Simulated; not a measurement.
# C2NH7, a composed functional: a self-consistent calculation at fixed positions

Program: an electronic-structure code (development build), plane waves with its own PAW datasets. The system is an isolated atom, molecule or cluster in a periodic box.

## Input

Lengths are in Å, energies in eV and positions fractional. Keys for the starting density, mixing and convergence are left out.

```yaml
crystal:
  lattice:
    - [12.600893, 0.0, 0.0]
    - [0.0, 12.76738, 0.0]
    - [0.0, 0.0, 12.331708]
  atoms:
    - { symbol: C, position: [0.44923228, 0.53685553, 0.559002506] }
    - { symbol: C, position: [0.459914578, 0.518977868, 0.435112216] }
    - { symbol: "N", position: [0.550990998, 0.445883081, 0.41217405] }
    - { symbol: H, position: [0.393421435, 0.480277101, 0.589235926] }
    - { symbol: H, position: [0.414673351, 0.615113731, 0.571329939] }
    - { symbol: H, position: [0.523725072, 0.536806284, 0.601515919] }
    - { symbol: H, position: [0.488625595, 0.591968317, 0.40062309] }
    - { symbol: H, position: [0.389971509, 0.496286755, 0.398484081] }
    - { symbol: H, position: [0.610028491, 0.456989893, 0.454171265] }
    - { symbol: H, position: [0.52521179, 0.384886269, 0.456280228] }
kpoints:
  mp_grid: { grid: [1, 1, 1], shift: [0, 0, 0] }
magnetization:
  spin_polarized: false
scf:
  occupations: { method: cold, width: 0.1041 }
hamiltonian:
  pseudopotentials: { kind: paw }
  xc:
    exchange: pbe
    correlation: pbe
    exx: [{ coeff: 0.277, omega: 0.532 }, { coeff: 0.103 }]
basis:
  ecutwfc: 420
```

## Result

- Free energy: -998.0784 eV per cell, -99.8078 eV per atom (its zero depends on the PAW datasets)
- Valence electrons: 20
- k-points at the start of the run: 1
- Spin: not polarised

Electrons near each atom are the smooth valence density's integral over a sphere (radii in Å: C 1.06, N 1.02, H 0.66). The spheres may overlap, only waves up to 11 Å⁻¹ are summed, and the values aren't ionic charges.

| Atom | Electrons |
|---|---|
| C 1 | 4.64 |
| C 2 | 4.70 |
| N 3 | 5.56 |
| H 4 | 0.90 |
| H 5 | 0.87 |
| H 6 | 0.90 |
| H 7 | 0.90 |
| H 8 | 0.96 |
| H 9 | 1.19 |
| H 10 | 1.02 |

Long-wave Fourier components of the smooth valence density, as its integral over the cell times exp(-iG·r), in electrons:

| h k l | d, Å | Re | Im |
|---|---|---|---|
| 0 1 0 | 12.767 | -18.4 | 0.05 |
| 1 0 0 | 12.601 | -18.1 | -1.47 |
| 0 0 1 | 12.332 | -17.1 | -2.99 |
| 1 1 0 | 8.969 | 18.1 | 1.35 |
| 1 -1 0 | 8.969 | 15.2 | 1.47 |
| 0 1 1 | 8.870 | 14.4 | 2.66 |
| 0 1 -1 | 8.870 | 17.1 | -2.82 |
| 1 0 1 | 8.813 | 16.7 | 4.10 |
| 1 0 -1 | 8.813 | 14.4 | -1.46 |
| 1 1 1 | 7.253 | -15.3 | -3.95 |
| 1 1 -1 | 7.253 | -15.7 | 1.60 |
| 1 -1 1 | 7.253 | -15.3 | -3.64 |
| 1 -1 -1 | 7.253 | -10.8 | 0.95 |
| 0 2 0 | 6.384 | 14.2 | -0.02 |

This state isn't known to be the ground state.
